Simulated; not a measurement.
# K4H4O4, RPBE: a self-consistent calculation at fixed positions

Program: an electronic-structure code (development build), plane waves with its own PAW datasets. The cell is strained, with displaced atoms. It was generated, and needn't be a real material.

## Input

Lengths are in Å, energies in eV and positions fractional. Keys for the starting density, mixing and convergence are left out.

```yaml
crystal:
  lattice:
    - [5.984565, -0.001529, 0.00454]
    - [-0.001021, 3.995287, 0.002894]
    - [-2.718174, 0.006011, 7.334956]
  atoms:
    - { symbol: K, position: [0.772296, 0.2671, 0.056884] }
    - { symbol: K, position: [0.734591, 0.759703, 0.437947] }
    - { symbol: K, position: [0.236368, 0.743611, 0.942597] }
    - { symbol: K, position: [0.264632, 0.237979, 0.555497] }
    - { symbol: H, position: [0.304638, 0.125037, 0.238313] }
    - { symbol: H, position: [0.198631, 0.640051, 0.264638] }
    - { symbol: H, position: [0.694795, 0.872122, 0.771786] }
    - { symbol: H, position: [0.806145, 0.352286, 0.735469] }
    - { symbol: O, position: [0.447694, 0.262231, 0.210364] }
    - { symbol: O, position: [0.05383, 0.749722, 0.285991] }
    - { symbol: O, position: [0.551102, 0.729104, 0.785855] }
    - { symbol: O, position: [0.948422, 0.236841, 0.713077] }
kpoints:
  mp_grid: { grid: [3, 5, 3], shift: [0.5, 0.5, 0.5] }
magnetization:
  spin_polarized: false
scf:
  occupations: { method: fermi_dirac }
  lower_state_search: "off"
hamiltonian:
  pseudopotentials: { kind: paw }
  xc: rpbe
basis:
  ecutwfc: 420
```

## Result

- Free energy: -8514.0638 eV per cell, -709.5053 eV per atom (its zero depends on the PAW datasets)
- Energy extrapolated to zero smearing: -8514.0638 eV per cell
- Valence electrons: 64
- k-points at the start of the run: 23
- Spin: not polarised

Electrons near each atom are the smooth valence density's integral over a sphere (radii in Å: K 1.40, H 0.66, O 0.95). The spheres may overlap, only waves up to 11 Å⁻¹ are summed, and the values aren't ionic charges.

| Atom | Electrons |
|---|---|
| K 1 | 7.88 |
| K 2 | 7.87 |
| K 3 | 7.88 |
| K 4 | 7.87 |
| H 5 | 0.81 |
| H 6 | 0.92 |
| H 7 | 0.86 |
| H 8 | 0.92 |
| O 9 | 5.68 |
| O 10 | 5.74 |
| O 11 | 5.71 |
| O 12 | 5.74 |

Long-wave Fourier components of the smooth valence density, as its integral over the cell times exp(-iG·r), in electrons:

| h k l | d, Å | Re | Im |
|---|---|---|---|
| 0 0 1 | 7.337 | 0.18 | -0.25 |
| 1 0 0 | 5.613 | 0.24 | -0.18 |
| 1 0 -1 | 5.466 | -2.45 | 0.17 |
| 0 1 0 | 3.995 | -0.63 | 0.02 |
| 1 0 1 | 3.859 | -2.66 | -0.04 |
| 1 0 -2 | 3.717 | 0.36 | -0.09 |
| 0 0 2 | 3.668 | -3.06 | 0.20 |
| 0 1 1 | 3.511 | -1.42 | 0.34 |
| 0 1 -1 | 3.507 | -1.92 | -0.27 |
| 1 1 0 | 3.255 | 0.71 | -0.72 |
| 1 -1 0 | 3.255 | 0.47 | -0.03 |
| 1 -1 -1 | 3.227 | -0.94 | -0.58 |
| 1 1 -1 | 3.224 | 0.92 | -1.26 |
| 2 0 -1 | 2.990 | 0.11 | 0.30 |

This state isn't known to be the ground state.
